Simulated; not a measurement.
# Lu2Cr2Si6, a composed functional +U: a self-consistent calculation at fixed positions

Program: an electronic-structure code (development build), plane waves with its own PAW datasets. The cell is a known structure type with other elements put in, at an estimated volume. It was generated, and needn't be a real material.

## Input

Lengths are in Å, energies in eV and positions fractional. Keys for the starting density, mixing and convergence are left out.

```yaml
crystal:
  lattice:
    - [2.98087, 5.163017, 0.0]
    - [-2.98087, 5.163017, 0.0]
    - [0.0, 0.0, 5.536858]
  atoms:
    - { symbol: Lu, position: [0.3333, 0.3334, 0.75] }
    - { symbol: Lu, position: [0.6666, 0.6667, 0.25] }
    - { symbol: Cr, position: [0.0, 0.0, 0.0] }
    - { symbol: Cr, position: [0.0, 0.0, 0.5] }
    - { symbol: Si, position: [0.19335, 0.19335, 0.25] }
    - { symbol: Si, position: [0.80665, 0.3867, 0.75] }
    - { symbol: Si, position: [0.6133, 0.19335, 0.25] }
    - { symbol: Si, position: [0.80665, 0.80665, 0.75] }
    - { symbol: Si, position: [0.19335, 0.6133, 0.25] }
    - { symbol: Si, position: [0.3867, 0.80665, 0.75] }
kpoints:
  mp_grid: { grid: [4, 4, 3], shift: [0.0, 0.0, 0.5] }
magnetization:
  spin_polarized: false
scf:
  occupations: { method: methfessel_paxton, width: 0.0132 }
  lower_state_search: "off"
hamiltonian:
  pseudopotentials: { kind: paw }
  xc: { exchange: { slater: 0.18, rpbe: 0.82 }, correlation: pbe }
  hubbard:
    projectors: all-electron-ortho-atomic
    sites: [{ species: Lu, l: f, u_eff: 4.89 }]
basis:
  ecutwfc: 420
```

## Result

- Free energy: -39891.9082 eV per cell, -3989.1908 eV per atom (its zero depends on the PAW datasets)
- Energy extrapolated to zero smearing: -39891.9081 eV per cell
- Valence electrons: 102
- k-points at the start of the run: 14
- Spin: not polarised

Electrons near each atom are the smooth valence density's integral over a sphere (radii in Å: Lu 1.40, Cr 1.40, Si 1.40). The spheres may overlap, only waves up to 11 Å⁻¹ are summed, and the values aren't ionic charges.

| Atom | Electrons |
|---|---|
| Lu 1 | 22.83 |
| Lu 2 | 22.83 |
| Cr 3 | 13.76 |
| Cr 4 | 13.76 |
| Si 5 | 3.49 |
| Si 6 | 3.49 |
| Si 7 | 3.49 |
| Si 8 | 3.49 |
| Si 9 | 3.49 |
| Si 10 | 3.49 |

Eigenvalues of the Hubbard occupation matrices (for one spin):

- Lu 1 4f: 1.00 1.00 1.00 1.00 1.00 1.00 1.00
- Lu 2 4f: 1.00 1.00 1.00 1.00 1.00 1.00 1.00

Long-wave Fourier components of the smooth valence density, as its integral over the cell times exp(-iG·r), in electrons:

| h k l | d, Å | Re | Im |
|---|---|---|---|
| 0 1 0 | 5.163 | 2.38 | 0.01 |
| 1 0 0 | 5.163 | 2.38 | -0.01 |
| 1 1 0 | 5.163 | 2.39 | 0.00 |
| 0 1 1 | 3.776 | 28.9 | -0.01 |
| 0 1 -1 | 3.776 | -28.9 | 0.01 |
| 1 0 1 | 3.776 | 28.9 | 0.01 |
| 1 0 -1 | 3.776 | -28.9 | -0.01 |
| 1 1 1 | 3.776 | -28.9 | 0.00 |
| 1 1 -1 | 3.776 | 28.9 | 0.00 |
| 1 -1 0 | 2.981 | 51.2 | 0.02 |
| 1 2 0 | 2.981 | 51.2 | -0.01 |
| 2 1 0 | 2.981 | 51.2 | 0.01 |
| 0 0 2 | 2.768 | -19.6 | 0.00 |
| 0 2 0 | 2.582 | -0.33 | 0.01 |

This state isn't known to be the ground state.
